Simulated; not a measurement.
# AuDy2Si4Al6, PBE: a self-consistent calculation at fixed positions

Program: an electronic-structure code (development build), plane waves with its own PAW datasets. The cell is a slab in vacuum. It was generated, and needn't be a real material.

## Input

Lengths are in Å, energies in eV and positions fractional. Keys for the starting density, mixing and convergence are left out.

```yaml
crystal:
  lattice:
    - [4.308693, 0.0, 0.0]
    - [-2.125112, 3.63631, 0.0]
    - [0.0, 0.0, 28.331871]
  atoms:
    - { symbol: Au, position: [0.853396, 0.352943, 0.300577] }
    - { symbol: Dy, position: [0.172283, 0.809724, 0.485387] }
    - { symbol: Dy, position: [0.475313, 0.510619, 0.119652] }
    - { symbol: Si, position: [0.855505, 0.237223, 0.545995] }
    - { symbol: Si, position: [0.782305, 0.172091, 0.053864] }
    - { symbol: Si, position: [0.579667, 0.585183, 0.423155] }
    - { symbol: Si, position: [0.201548, 0.910264, 0.176899] }
    - { symbol: Al, position: [0.531249, 0.6105, 0.337645] }
    - { symbol: Al, position: [0.243018, 0.910422, 0.263988] }
    - { symbol: Al, position: [0.841576, 0.243856, 0.398164] }
    - { symbol: Al, position: [0.81195, 0.137651, 0.208179] }
    - { symbol: Al, position: [0.455124, 0.536471, 0.575425] }
    - { symbol: Al, position: [0.17823, 0.831547, 0.035127] }
kpoints:
  mp_grid: { grid: [5, 5, 1], shift: [0.5, 0.5, 0.0] }
magnetization:
  spin_polarized: false
scf:
  occupations: { method: fermi_dirac }
  lower_state_search: "off"
hamiltonian:
  pseudopotentials: { kind: paw }
  xc: pbe
basis:
  ecutwfc: 420
```

## Result

- Free energy: -40122.0947 eV per cell, -3086.3150 eV per atom (its zero depends on the PAW datasets)
- Energy extrapolated to zero smearing: -40121.2678 eV per cell
- Valence electrons: 93
- k-points at the start of the run: 13
- Spin: not polarised

Electrons near each atom are the smooth valence density's integral over a sphere (radii in Å: Au 1.40, Dy 1.40, Si 1.40, Al 1.40). The spheres may overlap, only waves up to 11 Å⁻¹ are summed, and the values aren't ionic charges.

| Atom | Electrons |
|---|---|
| Au 1 | 18.15 |
| Dy 2 | 17.93 |
| Dy 3 | 17.91 |
| Si 4 | 3.32 |
| Si 5 | 3.35 |
| Si 6 | 3.51 |
| Si 7 | 3.48 |
| Al 8 | 2.20 |
| Al 9 | 2.34 |
| Al 10 | 2.12 |
| Al 11 | 2.09 |
| Al 12 | 1.90 |
| Al 13 | 2.02 |

Long-wave Fourier components of the smooth valence density, as its integral over the cell times exp(-iG·r), in electrons:

| h k l | d, Å | Re | Im |
|---|---|---|---|
| 0 0 1 | 28.332 | -16.1 | -48.2 |
| 0 0 2 | 14.166 | 10.0 | -8.41 |
| 0 0 3 | 9.444 | -15.8 | -9.84 |
| 0 0 4 | 7.083 | 4.82 | -15.7 |
| 0 0 5 | 5.666 | -37.9 | 1.95 |
| 0 0 6 | 4.722 | 11.9 | 29.9 |
| 0 0 7 | 4.047 | 9.03 | -6.52 |
| 1 0 0 | 3.720 | 0.74 | -1.81 |
| 1 -1 0 | 3.694 | -11.0 | -6.38 |
| 1 0 1 | 3.688 | -10.4 | 6.78 |
| 1 0 -1 | 3.688 | -24.7 | 4.06 |
| 1 -1 1 | 3.663 | 20.8 | 15.8 |
| 1 -1 -1 | 3.663 | 20.9 | 5.78 |
| 0 1 0 | 3.636 | -16.0 | 2.40 |

This state isn't known to be the ground state.
